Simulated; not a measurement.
# AsSiO4, LDA with spin-orbit coupling: a self-consistent calculation at fixed positions

Program: an electronic-structure code (development build), plane waves with its own PAW datasets. The cell is a known structure type with other elements put in, then strained and with its atoms displaced. It was generated, and needn't be a real material.

## Input

Lengths are in Å, energies in eV and positions fractional. Keys for the starting density, mixing and convergence are left out.

```yaml
crystal:
  lattice:
    - [-0.027923, 4.804706, -0.005141]
    - [4.686407, -0.027923, -0.03919]
    - [2.359114, 2.39231, -3.629864]
  atoms:
    - { symbol: As, position: [0.001307, 0.998156, 0.005396] }
    - { symbol: Si, position: [0.749673, 0.253343, 0.498528] }
    - { symbol: O, position: [0.411098, 0.305173, 0.709547] }
    - { symbol: O, position: [0.701352, 0.125164, 0.279814] }
    - { symbol: O, position: [0.87778, 0.981107, 0.72395] }
    - { symbol: O, position: [0.026116, 0.596444, 0.280705] }
kpoints:
  mp_grid: { grid: [5, 5, 5], shift: [0.0, 0.0, 0.5] }
magnetization:
  noncollinear: true
  spin_orbit: true
scf:
  occupations: { method: fermi_dirac }
hamiltonian:
  pseudopotentials: { kind: paw_fr }
  xc: lda
basis:
  ecutwfc: 420
```

## Result

- Free energy: -7602.7140 eV per cell, -1267.1190 eV per atom (its zero depends on the PAW datasets)
- Energy extrapolated to zero smearing: -7602.6616 eV per cell
- Valence electrons: 43
- k-points at the start of the run: 63
- Spin: spinor wavefunctions, with every site's spin moment under 0.01 μB

Electrons near each atom are the smooth valence density's integral over a sphere (radii in Å: As 1.40, Si 1.40, O 0.95). The spheres may overlap, only waves up to 11 Å⁻¹ are summed, and the values aren't ionic charges.

| Atom | Electrons |
|---|---|
| As 1 | 15.69 |
| Si 2 | 8.38 |
| O 3 | 5.91 |
| O 4 | 5.90 |
| O 5 | 5.87 |
| O 6 | 5.92 |

Long-wave Fourier components of the smooth valence density, as its integral over the cell times exp(-iG·r), in electrons:

| h k l | d, Å | Re | Im |
|---|---|---|---|
| 1 0 1 | 4.003 | 14.3 | -6.83 |
| 1 0 0 | 3.995 | 14.2 | 6.49 |
| 0 1 1 | 3.960 | 14.4 | 6.54 |
| 0 1 0 | 3.900 | 13.9 | -6.38 |
| 0 0 1 | 3.607 | 5.47 | -0.43 |
| 1 -1 0 | 3.374 | 8.27 | -0.15 |
| 1 1 1 | 3.335 | 8.48 | -0.31 |
| 1 -1 -1 | 2.477 | 9.05 | -12.5 |
| 1 1 2 | 2.465 | 8.93 | -13.2 |
| 1 -1 1 | 2.452 | 9.23 | 12.5 |
| 1 1 0 | 2.433 | 9.63 | 12.8 |
| 2 0 1 | 2.402 | -1.89 | 0.01 |
| 0 2 1 | 2.343 | -1.46 | 0.02 |
| 0 1 2 | 2.154 | 4.62 | 1.50 |

This state isn't known to be the ground state.
